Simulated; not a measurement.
# Au2I6Cs2, PBE: a self-consistent calculation at fixed positions

Program: an electronic-structure code (development build), plane waves with its own PAW datasets. The cell matches entry 2006239 of the Crystallography Open Database, at 0.985 times its volume per atom.

## Input

Lengths are in Å, energies in eV and positions fractional. Keys for the starting density, mixing and convergence are left out.

```yaml
crystal:
  lattice:
    - [0.0, 8.24145, 0.0]
    - [8.24145, 0.0, 0.0]
    - [4.120725, 4.120725, -6.014946]
  atoms:
    - { symbol: Au, position: [0.0, 0.0, 0.0] }
    - { symbol: Au, position: [0.5, 0.5, 0.0] }
    - { symbol: I, position: [0.2258, 0.2258, 0.0] }
    - { symbol: I, position: [0.2258, 0.7742, 0.0] }
    - { symbol: I, position: [0.7742, 0.7742, 0.0] }
    - { symbol: I, position: [0.7742, 0.2258, 0.0] }
    - { symbol: I, position: [0.7139, 0.7139, 0.5722] }
    - { symbol: I, position: [0.2861, 0.2861, 0.4278] }
    - { symbol: Cs, position: [0.75, 0.25, 0.5] }
    - { symbol: Cs, position: [0.25, 0.75, 0.5] }
kpoints:
  mp_grid: { grid: [3, 3, 3], shift: [0.0, 0.0, 0.0] }
magnetization:
  spin_polarized: false
scf:
  occupations: { method: fermi_dirac }
  lower_state_search: "off"
hamiltonian:
  pseudopotentials: { kind: paw }
  xc: pbe
basis:
  ecutwfc: 420
```

## Result

- Free energy: -82724.7444 eV per cell, -8272.4744 eV per atom (its zero depends on the PAW datasets)
- Energy extrapolated to zero smearing: -82724.7419 eV per cell
- Valence electrons: 158
- k-points at the start of the run: 6
- Spin: not polarised

Electrons near each atom are the smooth valence density's integral over a sphere (radii in Å: Au 1.40, I 1.40, Cs 1.40). The spheres may overlap, only waves up to 11 Å⁻¹ are summed, and the values aren't ionic charges.

| Atom | Electrons |
|---|---|
| Au 1 | 17.92 |
| Au 2 | 17.85 |
| I 3 | 15.10 |
| I 4 | 15.10 |
| I 5 | 15.10 |
| I 6 | 15.10 |
| I 7 | 15.14 |
| I 8 | 15.14 |
| Cs 9 | 6.68 |
| Cs 10 | 6.68 |

Long-wave Fourier components of the smooth valence density, as its integral over the cell times exp(-iG·r), in electrons:

| h k l | d, Å | Re | Im |
|---|---|---|---|
| 0 1 0 | 6.799 | 2.31 | 0.00 |
| 0 1 1 | 6.799 | 2.31 | 0.00 |
| 1 0 0 | 6.799 | 2.31 | 0.00 |
| 1 0 1 | 6.799 | 2.31 | 0.00 |
| 0 0 1 | 6.015 | 52.5 | 0.00 |
| 1 1 1 | 5.828 | 50.6 | 0.00 |
| 1 -1 0 | 5.828 | 50.6 | 0.00 |
| 1 1 0 | 4.185 | 17.0 | 0.00 |
| 1 1 2 | 4.185 | 17.0 | 0.00 |
| 1 -1 1 | 4.185 | 17.0 | 0.00 |
| 1 -1 -1 | 4.185 | 17.0 | 0.00 |
| 0 2 1 | 4.121 | 15.5 | 0.00 |
| 2 0 1 | 4.121 | 15.5 | 0.00 |
| 0 1 2 | 3.606 | 21.7 | 0.00 |

This state isn't known to be the ground state.
